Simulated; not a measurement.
# CoC2, r2SCAN: a self-consistent calculation at fixed positions

Program: an electronic-structure code (development build), plane waves with its own PAW datasets. The cell is a known structure type with other elements put in, at an estimated volume. It was generated, and needn't be a real material.

## Input

Lengths are in Å, energies in eV and positions fractional. Keys for the starting density, mixing and convergence are left out.

```yaml
crystal:
  lattice:
    - [0.0, 2.23603, 2.23603]
    - [2.23603, 0.0, 2.23603]
    - [2.23603, 2.23603, 0.0]
  atoms:
    - { symbol: Co, position: [0.0, 0.0, 0.0] }
    - { symbol: C, position: [0.25, 0.25, 0.25] }
    - { symbol: C, position: [0.75, 0.75, 0.75] }
kpoints:
  mp_grid: { grid: [7, 7, 7], shift: [0.0, 0.0, 0.0] }
magnetization:
  spin_polarized: false
scf:
  occupations: { method: fermi_dirac, width: 0.0965 }
  lower_state_search: "off"
hamiltonian:
  pseudopotentials: { kind: paw }
  xc: r2scan
basis:
  ecutwfc: 500
```

## Result

- Free energy: -5629.3697 eV per cell, -1876.4566 eV per atom (its zero depends on the PAW datasets)
- Energy extrapolated to zero smearing: -5629.3502 eV per cell
- Valence electrons: 25
- k-points at the start of the run: 20
- Spin: not polarised

Electrons near each atom are the smooth valence density's integral over a sphere (radii in Å: Co 1.39, C 1.06). The spheres may overlap, only waves up to 11 Å⁻¹ are summed, and the values aren't ionic charges.

| Atom | Electrons |
|---|---|
| Co 1 | 18.84 |
| C 2 | 3.80 |
| C 3 | 3.80 |

Long-wave Fourier components of the smooth valence density, as its integral over the cell times exp(-iG·r), in electrons:

| h k l | d, Å | Re | Im |
|---|---|---|---|
| 0 0 1 | 2.582 | 11.6 | 0.00 |
| 0 1 0 | 2.582 | 11.6 | 0.00 |
| 1 0 0 | 2.582 | 11.6 | 0.00 |
| 1 1 1 | 2.582 | 11.6 | 0.00 |
| 0 1 1 | 2.236 | 7.53 | 0.00 |
| 1 0 1 | 2.236 | 7.53 | 0.00 |
| 1 1 0 | 2.236 | 7.53 | 0.00 |
| 1 2 1 | 1.581 | 8.57 | 0.00 |
| 2 1 1 | 1.581 | 8.57 | 0.00 |
| 0 1 -1 | 1.581 | 8.57 | 0.00 |
| 1 0 -1 | 1.581 | 8.57 | 0.00 |
| 1 1 2 | 1.581 | 8.57 | 0.00 |
| 1 -1 0 | 1.581 | 8.57 | 0.00 |
| 0 1 2 | 1.348 | 6.03 | 0.00 |

This state isn't known to be the ground state.
